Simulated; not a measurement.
# SnLiPd2, r2SCAN: a self-consistent calculation at fixed positions

Program: an electronic-structure code (development build), plane waves with its own PAW datasets. The cell is strained, with displaced atoms. It was generated, and needn't be a real material.

## Input

Lengths are in Å, energies in eV and positions fractional. Keys for the starting density, mixing and convergence are left out.

```yaml
crystal:
  lattice:
    - [0.009326, 3.187501, 3.198557]
    - [3.189535, 0.000445, 3.207439]
    - [3.178628, 3.185475, 0.011351]
  atoms:
    - { symbol: Sn, position: [0.042634, 0.016187, 0.970916] }
    - { symbol: Li, position: [0.443171, 0.514671, 0.550909] }
    - { symbol: Pd, position: [0.239762, 0.231059, 0.242191] }
    - { symbol: Pd, position: [0.774959, 0.751737, 0.74883] }
kpoints:
  mp_grid: { grid: [5, 5, 5], shift: [0.5, 0.0, 0.5] }
magnetization:
  spin_polarized: false
scf:
  occupations: { method: fermi_dirac }
  lower_state_search: "off"
hamiltonian:
  pseudopotentials: { kind: paw }
  xc: r2scan
basis:
  ecutwfc: 500
```

## Result

- Free energy: -20217.4731 eV per cell, -5054.3683 eV per atom (its zero depends on the PAW datasets)
- Energy extrapolated to zero smearing: -20217.4453 eV per cell
- Valence electrons: 53
- k-points at the start of the run: 63
- Spin: not polarised

Electrons near each atom are the smooth valence density's integral over a sphere (radii in Å: Sn 1.40, Li 1.40, Pd 1.40). The spheres may overlap, only waves up to 11 Å⁻¹ are summed, and the values aren't ionic charges.

| Atom | Electrons |
|---|---|
| Sn 1 | 12.40 |
| Li 2 | 2.98 |
| Pd 3 | 17.37 |
| Pd 4 | 17.34 |

Long-wave Fourier components of the smooth valence density, as the integral over the cell of the density times exp(-iG·r), in electrons:

| h k l | d, Å | Re | Im |
|---|---|---|---|
| 1 1 1 | 3.689 | 1.98 | -1.84 |
| 0 1 0 | 3.688 | 9.13 | -0.67 |
| 1 0 0 | 3.675 | 10.2 | -3.39 |
| 0 0 1 | 3.671 | 7.91 | 2.41 |
| 1 1 0 | 3.197 | -14.3 | -2.80 |
| 1 0 1 | 3.186 | -13.8 | -0.22 |
| 0 1 1 | 3.179 | -14.0 | -2.12 |
| 1 2 1 | 2.262 | 24.3 | -0.42 |
| 2 1 1 | 2.258 | 23.6 | -2.35 |
| 0 1 -1 | 2.256 | 24.8 | -0.90 |
| 1 -1 0 | 2.251 | 24.7 | -2.07 |
| 1 1 2 | 2.250 | 24.5 | 0.50 |
| 1 0 -1 | 2.247 | 23.9 | -2.94 |
| 2 2 1 | 1.930 | 7.87 | -2.72 |

This state isn't known to be the ground state.
